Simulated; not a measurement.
# Ti2Li2P2, PBE: a self-consistent calculation at fixed positions

Program: an electronic-structure code (development build), plane waves with its own PAW datasets. The cell is a known structure type with other elements put in, at an estimated volume. It was generated, and needn't be a real material.

## Input

Lengths are in Å, energies in eV and positions fractional. Keys for the starting density, mixing and convergence are left out.

```yaml
crystal:
  lattice:
    - [3.772788, 0.0, 0.0]
    - [0.0, 3.772788, 0.0]
    - [0.0, 0.0, 6.291804]
  atoms:
    - { symbol: Ti, position: [0.0, 0.0, 0.0] }
    - { symbol: Ti, position: [0.5, 0.5, 0.0] }
    - { symbol: Li, position: [0.5, 0.0, 0.659] }
    - { symbol: Li, position: [0.0, 0.5, 0.341] }
    - { symbol: P, position: [0.5, 0.0, 0.219] }
    - { symbol: P, position: [0.0, 0.5, 0.781] }
kpoints:
  mp_grid: { grid: [5, 5, 3], shift: [0.5, 0.5, 0.0] }
magnetization:
  spin_polarized: false
scf:
  occupations: { method: fermi_dirac }
  lower_state_search: "off"
hamiltonian:
  pseudopotentials: { kind: paw }
  xc: pbe
basis:
  ecutwfc: 420
```

## Result

- Free energy: -6923.7554 eV per cell, -1153.9592 eV per atom (its zero depends on the PAW datasets)
- Energy extrapolated to zero smearing: -6923.6913 eV per cell
- Valence electrons: 40
- k-points at the start of the run: 12
- Spin: not polarised

Electrons near each atom are the smooth valence density's integral over a sphere (radii in Å: Ti 1.40, Li 1.40, P 1.39). The spheres may overlap, only waves up to 11 Å⁻¹ are summed, and the values aren't ionic charges.

| Atom | Electrons |
|---|---|
| Ti 1 | 11.63 |
| Ti 2 | 11.63 |
| Li 3 | 2.77 |
| Li 4 | 2.77 |
| P 5 | 5.03 |
| P 6 | 5.03 |

Long-wave Fourier components of the smooth valence density, as its integral over the cell times exp(-iG·r), in electrons:

| h k l | d, Å | Re | Im |
|---|---|---|---|
| 0 0 1 | 6.292 | 19.9 | 0.00 |
| 0 1 1 | 3.236 | 0.00 | -0.89 |
| 0 1 -1 | 3.236 | 0.00 | 0.89 |
| 1 0 1 | 3.236 | 0.00 | 0.89 |
| 1 0 -1 | 3.236 | 0.00 | -0.89 |
| 0 0 2 | 3.146 | 9.94 | 0.00 |
| 1 1 0 | 2.668 | 6.96 | 0.00 |
| 1 -1 0 | 2.668 | 6.96 | 0.00 |
| 1 1 1 | 2.456 | 13.5 | 0.00 |
| 1 1 -1 | 2.456 | 13.5 | 0.00 |
| 1 -1 1 | 2.456 | 13.5 | 0.00 |
| 1 -1 -1 | 2.456 | 13.5 | 0.00 |
| 0 1 2 | 2.416 | 0.00 | -3.82 |
| 0 1 -2 | 2.416 | 0.00 | 3.82 |

This state isn't known to be the ground state.
